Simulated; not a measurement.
# Eu2Cu2Si2, PBE: a self-consistent calculation at fixed positions

Program: an electronic-structure code (development build), plane waves with its own PAW datasets. The cell is a known structure type with other elements put in, then strained and with its atoms displaced. It was generated, and needn't be a real material.

## Input

Lengths are in Å, energies in eV and positions fractional. Keys for the starting density, mixing and convergence are left out.

```yaml
crystal:
  lattice:
    - [2.100217, 3.77195, 0.112503]
    - [-2.239225, 3.852206, 0.038862]
    - [0.12749, 0.151294, 7.547622]
  atoms:
    - { symbol: Eu, position: [0.959607, 0.05705, 0.981049] }
    - { symbol: Eu, position: [0.945282, 0.026999, 0.489066] }
    - { symbol: Cu, position: [0.388331, 0.354375, 0.230697] }
    - { symbol: Cu, position: [0.695476, 0.674223, 0.729981] }
    - { symbol: Si, position: [0.318005, 0.382496, 0.753433] }
    - { symbol: Si, position: [0.683772, 0.587401, 0.244672] }
kpoints:
  mp_grid: { grid: [5, 5, 3], shift: [0.5, 0.5, 0.5] }
magnetization:
  spin_polarized: false
scf:
  occupations: { method: fermi_dirac }
  lower_state_search: "off"
hamiltonian:
  pseudopotentials: { kind: paw }
  xc: pbe
basis:
  ecutwfc: 420
```

## Result

- Free energy: -32043.5918 eV per cell, -5340.5986 eV per atom (its zero depends on the PAW datasets)
- Energy extrapolated to zero smearing: -32042.7468 eV per cell
- Valence electrons: 80
- k-points at the start of the run: 38
- Spin: not polarised

Electrons near each atom are the smooth valence density's integral over a sphere (radii in Å: Eu 1.40, Cu 1.40, Si 1.40). The spheres may overlap, only waves up to 11 Å⁻¹ are summed, and the values aren't ionic charges.

| Atom | Electrons |
|---|---|
| Eu 1 | 14.77 |
| Eu 2 | 14.73 |
| Cu 3 | 18.76 |
| Cu 4 | 18.58 |
| Si 5 | 3.32 |
| Si 6 | 3.62 |

Long-wave Fourier components of the smooth valence density, as the integral over the cell of the density times exp(-iG·r), in electrons:

| h k l | d, Å | Re | Im |
|---|---|---|---|
| 0 0 1 | 7.540 | 0.04 | 0.75 |
| 0 1 0 | 3.830 | 2.09 | -4.83 |
| 1 1 0 | 3.808 | 10.4 | 5.01 |
| 0 0 2 | 3.770 | -12.0 | -3.52 |
| 1 0 0 | 3.708 | 2.76 | 11.5 |
| 1 1 1 | 3.456 | 24.9 | -9.28 |
| 0 1 -1 | 3.429 | 22.7 | -8.11 |
| 0 1 1 | 3.401 | -24.4 | -2.15 |
| 1 0 1 | 3.395 | -22.0 | 3.13 |
| 1 1 -1 | 3.344 | -22.3 | 9.76 |
| 1 0 -1 | 3.264 | 20.8 | -10.8 |
| 1 1 2 | 2.735 | 27.9 | 2.72 |
| 1 0 2 | 2.712 | 32.0 | 7.81 |
| 0 1 -2 | 2.701 | 30.4 | -12.2 |

This state isn't known to be the ground state. Spin polarisation was switched off, and a magnetic state may lie much lower.
